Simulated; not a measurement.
# Sb2Mn2Ca, r2SCAN: a self-consistent calculation at fixed positions

Program: an electronic-structure code (development build), plane waves with its own PAW datasets. The cell is a known structure type with other elements put in, at an estimated volume. It was generated, and needn't be a real material.

## Input

Lengths are in Å, energies in eV and positions fractional. Keys for the starting density, mixing and convergence are left out.

```yaml
crystal:
  lattice:
    - [4.435827, 0.0, 0.0]
    - [-2.217914, 3.841543, 0.0]
    - [0.0, 0.0, 7.435106]
  atoms:
    - { symbol: Sb, position: [0.3333, 0.6667, 0.26] }
    - { symbol: Sb, position: [0.6667, 0.3333, 0.74] }
    - { symbol: Mn, position: [0.3333, 0.6667, 0.62] }
    - { symbol: Mn, position: [0.6667, 0.3333, 0.38] }
    - { symbol: Ca, position: [0.0, 0.0, 0.0] }
kpoints:
  mp_grid: { grid: [5, 5, 3], shift: [0.0, 0.0, 0.0] }
magnetization:
  spin_polarized: false
scf:
  occupations: { method: gaussian, width: 0.2624 }
  lower_state_search: "off"
hamiltonian:
  pseudopotentials: { kind: paw }
  xc: r2scan
basis:
  ecutwfc: 500
```

## Result

- Free energy: -22625.8931 eV per cell, -4525.1786 eV per atom (its zero depends on the PAW datasets)
- Energy extrapolated to zero smearing: -22625.7306 eV per cell
- Valence electrons: 70
- k-points at the start of the run: 24
- Spin: not polarised

Electrons near each atom are the smooth valence density's integral over a sphere (radii in Å: Sb 1.40, Mn 1.40, Ca 1.40). The spheres may overlap, only waves up to 11 Å⁻¹ are summed, and the values aren't ionic charges.

| Atom | Electrons |
|---|---|
| Sb 1 | 13.25 |
| Sb 2 | 13.25 |
| Mn 3 | 14.21 |
| Mn 4 | 14.21 |
| Ca 5 | 8.38 |

Long-wave Fourier components of the smooth valence density, as its integral over the cell times exp(-iG·r), in electrons:

| h k l | d, Å | Re | Im |
|---|---|---|---|
| 0 0 1 | 7.435 | -13.4 | 0.00 |
| 1 0 0 | 3.841 | -15.8 | 0.00 |
| 0 1 0 | 3.841 | -15.8 | 0.00 |
| 1 -1 0 | 3.841 | -15.8 | 0.00 |
| 0 0 2 | 3.718 | -12.7 | 0.00 |
| 1 0 1 | 3.413 | 11.1 | 0.00 |
| 1 0 -1 | 3.413 | 18.6 | 0.00 |
| 0 1 1 | 3.413 | 18.6 | 0.00 |
| 0 1 -1 | 3.413 | 11.1 | 0.00 |
| 1 -1 1 | 3.413 | 18.6 | 0.00 |
| 1 -1 -1 | 3.413 | 11.1 | 0.00 |
| 0 1 2 | 2.671 | 27.2 | 0.00 |
| 0 1 -2 | 2.671 | -2.43 | 0.00 |
| 1 0 2 | 2.671 | -2.43 | 0.00 |

This state isn't known to be the ground state.
